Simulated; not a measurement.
# Rb2F6Ge, a composed functional: a self-consistent calculation at fixed positions

Program: an electronic-structure code (development build), plane waves with its own PAW datasets. The cell is strained, with displaced atoms. It was generated, and needn't be a real material.

## Input

Lengths are in Å, energies in eV and positions fractional. Keys for the starting density, mixing and convergence are left out.

```yaml
crystal:
  lattice:
    - [5.824721, -0.003774, -0.0332]
    - [-2.915629, 5.0709, 0.033021]
    - [-0.027325, 0.015606, 4.798203]
  atoms:
    - { symbol: Rb, position: [0.330716, 0.673336, 0.695985] }
    - { symbol: Rb, position: [0.654882, 0.327573, 0.314182] }
    - { symbol: F, position: [0.148162, 0.856812, 0.225981] }
    - { symbol: F, position: [0.139638, 0.28775, 0.206679] }
    - { symbol: F, position: [0.714568, 0.856588, 0.222618] }
    - { symbol: F, position: [0.857046, 0.141014, 0.795629] }
    - { symbol: F, position: [0.289877, 0.147284, 0.79587] }
    - { symbol: F, position: [0.863529, 0.709265, 0.794894] }
    - { symbol: Ge, position: [0.001744, 0.006051, 0.993111] }
kpoints:
  mp_grid: { grid: [4, 4, 4], shift: [0.5, 0.5, 0.5] }
magnetization:
  spin_polarized: false
scf:
  occupations: { method: fermi_dirac }
  lower_state_search: "off"
hamiltonian:
  pseudopotentials: { kind: paw }
  xc: { exchange: r2scan, correlation: pbe }
basis:
  ecutwfc: 500
```

## Result

- Free energy: -15725.8733 eV per cell, -1747.3193 eV per atom (its zero depends on the PAW datasets)
- Energy extrapolated to zero smearing: -15725.8733 eV per cell
- Valence electrons: 74
- k-points at the start of the run: 32
- Spin: not polarised

Electrons near each atom are the smooth valence density's integral over a sphere (radii in Å: Rb 1.40, F 0.96, Ge 1.40). The spheres may overlap, only waves up to 11 Å⁻¹ are summed, and the values aren't ionic charges.

| Atom | Electrons |
|---|---|
| Rb 1 | 7.48 |
| Rb 2 | 7.48 |
| F 3 | 6.79 |
| F 4 | 6.83 |
| F 5 | 6.79 |
| F 6 | 6.87 |
| F 7 | 6.84 |
| F 8 | 6.81 |
| Ge 9 | 15.85 |

Long-wave Fourier components of the smooth valence density, as its integral over the cell times exp(-iG·r), in electrons:

| h k l | d, Å | Re | Im |
|---|---|---|---|
| 0 1 0 | 5.069 | 18.5 | -0.44 |
| 1 -1 0 | 5.053 | 17.7 | -0.11 |
| 1 0 0 | 5.048 | 18.1 | -0.62 |
| 0 0 1 | 4.798 | 16.1 | 0.18 |
| 1 -1 -1 | 3.502 | 15.8 | 0.80 |
| 0 1 1 | 3.496 | 13.0 | -1.20 |
| 1 0 -1 | 3.489 | 13.7 | -1.04 |
| 0 1 -1 | 3.473 | 15.2 | -1.25 |
| 1 0 1 | 3.466 | 16.1 | 0.42 |
| 1 -1 1 | 3.457 | 13.9 | 0.79 |
| 1 -2 0 | 2.925 | 8.19 | 1.72 |
| 1 1 0 | 2.921 | 8.45 | 0.04 |
| 2 -1 0 | 2.912 | 8.30 | 1.13 |
| 0 2 0 | 2.534 | -8.56 | -0.78 |

This state isn't known to be the ground state.
